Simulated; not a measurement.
# Ti2C2O6, r2SCAN: a self-consistent calculation at fixed positions

Program: an electronic-structure code (development build), plane waves with its own PAW datasets. The cell is a known structure type with other elements put in, at an estimated volume. It was generated, and needn't be a real material.

## Input

Lengths are in Å, energies in eV and positions fractional. Keys for the starting density, mixing and convergence are left out.

```yaml
crystal:
  lattice:
    - [2.32526632, 4.027477, 0.0]
    - [-2.32526632, 4.027477, 0.0]
    - [0.0, -2.6849813, 5.13470503]
  atoms:
    - { symbol: Ti, position: [0.0, 0.0, 0.0] }
    - { symbol: Ti, position: [0.5, 0.5, 0.5] }
    - { symbol: C, position: [0.25, 0.25, 0.75] }
    - { symbol: C, position: [0.75, 0.75, 0.25] }
    - { symbol: O, position: [0.5114, 0.9886, 0.75] }
    - { symbol: O, position: [0.25, 0.5114, 0.75] }
    - { symbol: O, position: [0.9886, 0.25, 0.75] }
    - { symbol: O, position: [0.4886, 0.0114, 0.25] }
    - { symbol: O, position: [0.75, 0.4886, 0.25] }
    - { symbol: O, position: [0.0114, 0.75, 0.25] }
kpoints:
  mp_grid: { grid: [5, 5, 4], shift: [0.0, 0.0, 0.5] }
magnetization:
  spin_polarized: false
scf:
  occupations: { method: gaussian, width: 0.0182 }
  lower_state_search: "off"
hamiltonian:
  pseudopotentials: { kind: paw }
  xc: r2scan
basis:
  ecutwfc: 500
```

## Result

- Free energy: -8923.3307 eV per cell, -892.3331 eV per atom (its zero depends on the PAW datasets)
- Energy extrapolated to zero smearing: -8923.3301 eV per cell
- Valence electrons: 68
- k-points at the start of the run: 30
- Spin: not polarised

Electrons near each atom are the smooth valence density's integral over a sphere (radii in Å: Ti 1.40, C 1.06, O 0.95). The spheres may overlap, only waves up to 11 Å⁻¹ are summed, and the values aren't ionic charges.

| Atom | Electrons |
|---|---|
| Ti 1 | 11.01 |
| Ti 2 | 11.01 |
| C 3 | 6.91 |
| C 4 | 6.91 |
| O 5 | 6.16 |
| O 6 | 6.16 |
| O 7 | 6.16 |
| O 8 | 6.16 |
| O 9 | 6.16 |
| O 10 | 6.16 |

Long-wave Fourier components of the smooth valence density, as its integral over the cell times exp(-iG·r), in electrons:

| h k l | d, Å | Re | Im |
|---|---|---|---|
| 1 0 -1 | 3.569 | 3.32 | 0.00 |
| 0 1 -1 | 3.569 | 3.32 | 0.00 |
| 1 1 0 | 3.569 | 3.32 | 0.00 |
| 0 1 1 | 2.783 | 24.8 | 0.00 |
| 1 0 1 | 2.783 | 24.8 | 0.00 |
| 1 1 -2 | 2.783 | 24.8 | 0.00 |
| 0 0 2 | 2.567 | -14.5 | 0.00 |
| 1 -1 0 | 2.325 | 6.12 | 0.00 |
| 2 1 -1 | 2.325 | 6.13 | 0.00 |
| 1 2 -1 | 2.325 | 6.13 | 0.00 |
| 1 -1 1 | 2.118 | -14.1 | 0.00 |
| 1 -1 -1 | 2.118 | 14.1 | 0.00 |
| 2 1 -2 | 2.118 | -14.1 | 0.00 |
| 2 1 0 | 2.118 | 14.1 | 0.00 |

This state isn't known to be the ground state.
